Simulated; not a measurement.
# Ca2Mg4Bi4, a composed functional: a self-consistent calculation at fixed positions

Program: an electronic-structure code (development build), plane waves with its own PAW datasets. The cell is a known structure type with other elements put in, at an estimated volume, with no exact symmetry. It was generated, and needn't be a real material.

## Input

Lengths are in Å, energies in eV and positions fractional. Keys for the starting density, mixing and convergence are left out.

```yaml
crystal:
  lattice:
    - [7.30693047, 4.14102856, 0.03951034]
    - [-2.4455447, 4.15817687, -0.01136257]
    - [4.91743859, -0.00603842, 7.84171729]
  atoms:
    - { symbol: Ca, position: [0.992766, 0.994412, 0.003155] }
    - { symbol: Ca, position: [0.493664, 0.498888, 0.008071] }
    - { symbol: Mg, position: [0.349357, 0.323028, 0.637313] }
    - { symbol: Mg, position: [0.849037, 0.809077, 0.638574] }
    - { symbol: Mg, position: [0.159269, 0.177225, 0.36493] }
    - { symbol: Mg, position: [0.639253, 0.693678, 0.383669] }
    - { symbol: Bi, position: [0.041635, 0.605833, 0.247491] }
    - { symbol: Bi, position: [0.54705, 0.116917, 0.243549] }
    - { symbol: Bi, position: [0.4469, 0.833819, 0.763682] }
    - { symbol: Bi, position: [0.949711, 0.368413, 0.76325] }
kpoints:
  mp_grid: { grid: [3, 4, 3], shift: [0.0, 0.5, 0.0] }
magnetization:
  spin_polarized: false
scf:
  occupations: { method: fermi_dirac }
  lower_state_search: "off"
hamiltonian:
  pseudopotentials: { kind: paw }
  xc: { exchange: { rpw86: 0.37, slater: 0.63 }, correlation: pbe }
basis:
  ecutwfc: 420
```

## Result

- Free energy: -59875.2940 eV per cell, -5987.5294 eV per atom (its zero depends on the PAW datasets)
- Energy extrapolated to zero smearing: -59875.2922 eV per cell
- Valence electrons: 120
- k-points at the start of the run: 18
- Spin: not polarised

Electrons near each atom are the smooth valence density's integral over a sphere (radii in Å: Ca 1.40, Mg 1.40, Bi 1.40). The spheres may overlap, only waves up to 11 Å⁻¹ are summed, and the values aren't ionic charges.

| Atom | Electrons |
|---|---|
| Ca 1 | 8.33 |
| Ca 2 | 8.33 |
| Mg 3 | 8.86 |
| Mg 4 | 8.82 |
| Mg 5 | 8.82 |
| Mg 6 | 8.82 |
| Bi 7 | 12.97 |
| Bi 8 | 12.99 |
| Bi 9 | 13.01 |
| Bi 10 | 12.98 |

Long-wave Fourier components of the smooth valence density, as its integral over the cell times exp(-iG·r), in electrons:

| h k l | d, Å | Re | Im |
|---|---|---|---|
| 0 0 1 | 7.816 | -4.29 | 0.28 |
| 1 0 1 | 7.427 | 0.32 | 0.46 |
| 1 0 0 | 7.369 | -0.73 | -0.41 |
| 0 1 -1 | 4.615 | 2.92 | 1.69 |
| 0 1 0 | 4.603 | -2.37 | 1.69 |
| 1 0 2 | 4.446 | -0.58 | 1.44 |
| 1 0 -1 | 4.409 | 1.25 | -0.36 |
| 1 -1 1 | 4.212 | -24.9 | 3.20 |
| 2 0 1 | 4.199 | -23.9 | 0.73 |
| 1 1 0 | 4.154 | -20.5 | -1.63 |
| 0 0 2 | 3.908 | -29.3 | 1.41 |
| 1 -1 2 | 3.721 | 34.8 | -4.67 |
| 2 0 2 | 3.713 | 8.53 | -1.46 |
| 1 -1 0 | 3.694 | 9.34 | 3.69 |

This state isn't known to be the ground state.
